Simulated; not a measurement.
# CePb3, PBE +U: a self-consistent calculation at fixed positions

Program: an electronic-structure code (development build), plane waves with its own PAW datasets. The cell is strained, with displaced atoms. It was generated, and needn't be a real material.

## Input

Lengths are in Å, energies in eV and positions fractional. Keys for the starting density, mixing and convergence are left out.

```yaml
crystal:
  lattice:
    - [4.749478, -0.039153, -0.014031]
    - [-0.039153, 4.733725, 0.014659]
    - [-0.014031, 0.014659, 4.716225]
  atoms:
    - { symbol: Ce, position: [0.933411, 0.994606, 0.97904] }
    - { symbol: Pb, position: [0.004249, 0.47252, 0.47815] }
    - { symbol: Pb, position: [0.521547, 0.026998, 0.498164] }
    - { symbol: Pb, position: [0.556929, 0.524437, 0.972873] }
kpoints:
  mp_grid: { grid: [4, 4, 4], shift: [0.5, 0.0, 0.0] }
magnetization:
  spin_polarized: false
scf:
  occupations: { method: fermi_dirac, width: 0.0816 }
hamiltonian:
  pseudopotentials: { kind: paw }
  xc: pbe
  hubbard:
    projectors: all-electron-ortho-atomic
    sites: [{ species: Ce, l: f, u_eff: 3.55 }]
basis:
  ecutwfc: 420
```

## Result

- Free energy: -42293.3218 eV per cell, -10573.3304 eV per atom (its zero depends on the PAW datasets)
- Energy extrapolated to zero smearing: -42293.2783 eV per cell
- Valence electrons: 54
- k-points at the start of the run: 32
- Spin: not polarised

Electrons near each atom are the smooth valence density's integral over a sphere (radii in Å: Ce 1.40, Pb 1.40). The spheres may overlap, only waves up to 11 Å⁻¹ are summed, and the values aren't ionic charges.

| Atom | Electrons |
|---|---|
| Ce 1 | 9.47 |
| Pb 2 | 12.15 |
| Pb 3 | 12.17 |
| Pb 4 | 12.21 |

Eigenvalues of the Hubbard occupation matrices (for one spin):

- Ce 1 4f: 0.01 0.01 0.01 0.01 0.03 0.03 0.43

Long-wave Fourier components of the smooth valence density, as its integral over the cell times exp(-iG·r), in electrons:

| h k l | d, Å | Re | Im |
|---|---|---|---|
| 1 0 0 | 4.749 | -2.66 | 8.11 |
| 0 1 0 | 4.733 | -2.58 | -1.72 |
| 0 0 1 | 4.716 | -2.83 | 1.25 |
| 1 -1 0 | 3.380 | -3.41 | 1.80 |
| 1 0 -1 | 3.356 | -2.06 | 5.95 |
| 0 1 1 | 3.351 | -3.35 | 4.60 |
| 1 0 1 | 3.337 | -3.71 | 2.48 |
| 0 1 -1 | 3.331 | -2.47 | 3.90 |
| 1 1 0 | 3.325 | -4.18 | -0.38 |
| 1 -1 -1 | 2.759 | 23.3 | -3.59 |
| 1 -1 1 | 2.736 | 23.5 | 1.57 |
| 1 1 1 | 2.718 | 22.2 | -0.21 |
| 1 1 -1 | 2.717 | 21.8 | -5.03 |
| 2 0 0 | 2.374 | 16.9 | -3.44 |

This state isn't known to be the ground state.
